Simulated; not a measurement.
# Zn2Te2Ba2, a composed functional: a self-consistent calculation at fixed positions

Program: an electronic-structure code (development build), plane waves with its own PAW datasets. The cell is disordered. It was generated, and needn't be a real material.

## Input

Lengths are in Å, energies in eV and positions fractional. Keys for the starting density, mixing and convergence are left out.

```yaml
crystal:
  lattice:
    - [6.320529, -0.713062, -0.031617]
    - [0.733375, 5.068548, -0.331344]
    - [-0.407237, 0.639541, 6.711321]
  atoms:
    - { symbol: Zn, position: [0.491306, 0.150703, 0.907337] }
    - { symbol: Zn, position: [0.201726, 0.303323, 0.183586] }
    - { symbol: Te, position: [0.277518, 0.661046, 0.86118] }
    - { symbol: Te, position: [0.885939, 0.918754, 0.089048] }
    - { symbol: Ba, position: [0.981513, 0.179197, 0.618928] }
    - { symbol: Ba, position: [0.484412, 0.785514, 0.40279] }
kpoints:
  mp_grid: { grid: [3, 4, 3], shift: [0.5, 0.0, 0.5] }
magnetization:
  spin_polarized: false
scf:
  occupations: { method: fermi_dirac }
  lower_state_search: "off"
hamiltonian:
  pseudopotentials: { kind: paw }
  xc: { exchange: r2scan, correlation: pbe }
basis:
  ecutwfc: 500
```

## Result

- Free energy: -32569.9209 eV per cell, -5428.3201 eV per atom (its zero depends on the PAW datasets)
- Energy extrapolated to zero smearing: -32569.8772 eV per cell
- Valence electrons: 76
- k-points at the start of the run: 19
- Spin: not polarised

Electrons near each atom are the smooth valence density's integral over a sphere (radii in Å: Zn 1.40, Te 1.40, Ba 1.40). The spheres may overlap, only waves up to 11 Å⁻¹ are summed, and the values aren't ionic charges.

| Atom | Electrons |
|---|---|
| Zn 1 | 10.98 |
| Zn 2 | 11.04 |
| Te 3 | 14.14 |
| Te 4 | 14.09 |
| Ba 5 | 7.34 |
| Ba 6 | 7.33 |

Long-wave Fourier components of the smooth valence density, as its integral over the cell times exp(-iG·r), in electrons:

| h k l | d, Å | Re | Im |
|---|---|---|---|
| 0 0 1 | 6.733 | 23.1 | 0.10 |
| 1 0 0 | 6.339 | 0.38 | -15.6 |
| 0 1 0 | 5.128 | 11.4 | -0.48 |
| 1 0 -1 | 4.801 | -4.60 | 2.44 |
| 1 0 1 | 4.449 | 4.34 | -12.7 |
| 0 1 1 | 4.126 | 3.04 | -2.92 |
| 1 1 0 | 4.053 | 1.13 | 14.0 |
| 0 1 -1 | 4.035 | 8.06 | 3.70 |
| 1 -1 0 | 3.924 | 5.32 | 17.3 |
| 1 1 -1 | 3.520 | 1.02 | 10.4 |
| 1 -1 -1 | 3.490 | -1.78 | 15.1 |
| 1 1 1 | 3.427 | -1.65 | 35.4 |
| 0 0 2 | 3.366 | 1.55 | 2.36 |
| 1 -1 1 | 3.298 | 6.99 | -22.7 |

This state isn't known to be the ground state.
